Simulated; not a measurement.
# Pb2F2Cr2, PBE: a self-consistent calculation at fixed positions

Program: an electronic-structure code (development build), plane waves with its own PAW datasets. The cell is a known structure type with other elements put in, at an estimated volume. It was generated, and needn't be a real material.

## Input

Lengths are in Å, energies in eV and positions fractional. Keys for the starting density, mixing and convergence are left out.

```yaml
crystal:
  lattice:
    - [3.84630986, 0.0, 0.0]
    - [0.0, 3.84630986, 0.0]
    - [0.0, 0.0, 6.77272831]
  atoms:
    - { symbol: Pb, position: [0.0, 0.5, 0.2] }
    - { symbol: Pb, position: [0.5, 0.0, 0.8] }
    - { symbol: F, position: [0.0, 0.0, 0.0] }
    - { symbol: F, position: [0.5, 0.5, 0.0] }
    - { symbol: Cr, position: [0.0, 0.5, 0.65], spin: 3, spin_axis: [1.0, 0.0, 0.0] }
    - { symbol: Cr, position: [0.5, 0.0, 0.35], spin: 3, spin_axis: [-0.5, 0.86602, 0.0] }
kpoints:
  mp_grid: { grid: [5, 5, 3], shift: [0.5, 0.5, 0.5] }
magnetization:
  noncollinear: true
  spin_orbit: false
scf:
  occupations: { method: gaussian, width: 0.075 }
hamiltonian:
  pseudopotentials: { kind: paw }
  xc: pbe
basis:
  ecutwfc: 420
```

## Result

- Free energy: -32179.2311 eV per cell, -5363.2052 eV per atom (its zero depends on the PAW datasets)
- Energy extrapolated to zero smearing: -32179.2288 eV per cell
- Valence electrons: 70
- k-points at the start of the run: 12
- Spin: spinor wavefunctions
- Total spin moment of the cell: about (0.0, 0.0, 0.0) μB

Electrons near each atom are the smooth valence density's integral over a sphere (radii in Å: Pb 1.40, F 0.96, Cr 1.40). The spheres may overlap, only waves up to 11 Å⁻¹ are summed, and the values aren't ionic charges. The spin moments are the program's own, under a smooth weight round each atom that overlaps its neighbours', so an atom can show some of a neighbour's spin and they needn't add up to the total.

| Atom | Electrons | Spin moment (x, y, z), μB |
|---|---|---|
| Pb 1 | 12.12 | -0.02, 0.01, 0.00 |
| Pb 2 | 12.12 | 0.02, -0.01, 0.00 |
| F 3 | 6.74 | 0.00, 0.00, 0.00 |
| F 4 | 6.74 | 0.00, 0.00, 0.00 |
| Cr 5 | 12.98 | 3.06, -1.77, 0.00 |
| Cr 6 | 12.98 | -3.06, 1.77, 0.00 |

Long-wave Fourier components of the smooth valence density, as its integral over the cell times exp(-iG·r), in electrons:

| h k l | d, Å | Re | Im |
|---|---|---|---|
| 0 0 1 | 6.773 | 5.65 | 0.00 |
| 0 0 2 | 3.386 | -8.41 | 0.00 |
| 0 1 1 | 3.345 | 0.00 | -0.44 |
| 0 1 -1 | 3.345 | 0.00 | 0.44 |
| 1 0 1 | 3.345 | 0.00 | 0.44 |
| 1 0 -1 | 3.345 | 0.00 | -0.44 |
| 1 1 0 | 2.720 | -20.5 | 0.00 |
| 1 -1 0 | 2.720 | -20.5 | 0.00 |
| 0 1 2 | 2.542 | 0.00 | 23.2 |
| 0 1 -2 | 2.542 | 0.00 | -23.2 |
| 1 0 2 | 2.542 | 0.00 | -23.2 |
| 1 0 -2 | 2.542 | 0.00 | 23.2 |
| 1 1 1 | 2.524 | 15.8 | 0.00 |
| 1 1 -1 | 2.524 | 15.8 | 0.00 |

This state isn't known to be the ground state.
